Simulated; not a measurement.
# Se2CrK, PBE with spin-orbit coupling: a self-consistent calculation at fixed positions

Program: an electronic-structure code (development build), plane waves with its own PAW datasets. The cell is strained, with displaced atoms. It was generated, and needn't be a real material.

## Input

Lengths are in Å, energies in eV and positions fractional. Keys for the starting density, mixing and convergence are left out.

```yaml
crystal:
  lattice:
    - [0.109402, 3.893599, 0.113632]
    - [3.244118, -1.852045, -0.113071]
    - [-0.917015, 1.69428, -7.525925]
  atoms:
    - { symbol: Se, position: [0.767115, 0.713707, 0.208796] }
    - { symbol: Se, position: [0.278411, 0.208141, 0.787083] }
    - { symbol: Cr, position: [0.509308, 0.101861, 0.029051] }
    - { symbol: K, position: [0.011147, 0.562635, 0.472646] }
kpoints:
  mp_grid: { grid: [5, 6, 3], shift: [0.5, 0.0, 0.5] }
magnetization:
  noncollinear: true
  spin_orbit: true
scf:
  occupations: { method: gaussian, width: 0.0736 }
hamiltonian:
  pseudopotentials: { kind: paw_fr }
  xc: pbe
basis:
  ecutwfc: 420
```

## Result

- Free energy: -15854.4747 eV per cell, -3963.6187 eV per atom (its zero depends on the PAW datasets)
- Energy extrapolated to zero smearing: -15854.4581 eV per cell
- Valence electrons: 55
- k-points at the start of the run: 46
- Spin: spinor wavefunctions, with every site's spin moment under 0.01 μB

Electrons near each atom are the smooth valence density's integral over a sphere (radii in Å: Se 1.40, Cr 1.40, K 1.40). The spheres may overlap, only waves up to 11 Å⁻¹ are summed, and the values aren't ionic charges.

| Atom | Electrons |
|---|---|
| Se 1 | 15.15 |
| Se 2 | 14.95 |
| Cr 3 | 13.10 |
| K 4 | 7.96 |

Long-wave Fourier components of the smooth valence density, as its integral over the cell times exp(-iG·r), in electrons:

| h k l | d, Å | Re | Im |
|---|---|---|---|
| 0 0 1 | 7.588 | 12.2 | -3.59 |
| 0 0 2 | 3.794 | -6.43 | -2.34 |
| 1 0 0 | 3.413 | -5.29 | 0.33 |
| 0 1 0 | 3.276 | 3.20 | -3.70 |
| 1 0 1 | 3.257 | 6.92 | -1.05 |
| 1 -1 1 | 3.200 | 2.01 | -3.76 |
| 1 -1 0 | 3.195 | 7.82 | -15.7 |
| 0 1 -1 | 3.133 | -8.03 | -12.1 |
| 1 0 -1 | 2.985 | -35.0 | 3.32 |
| 0 1 1 | 2.896 | 30.9 | -2.51 |
| 1 -1 2 | 2.751 | -28.6 | 1.45 |
| 1 -1 -1 | 2.742 | 1.90 | -6.95 |
| 1 0 2 | 2.698 | 6.55 | 3.59 |
| 0 1 -2 | 2.623 | -4.50 | -1.52 |

A later search on this cell and these settings reached a state 336 meV per atom lower, so the state above isn't the ground state.
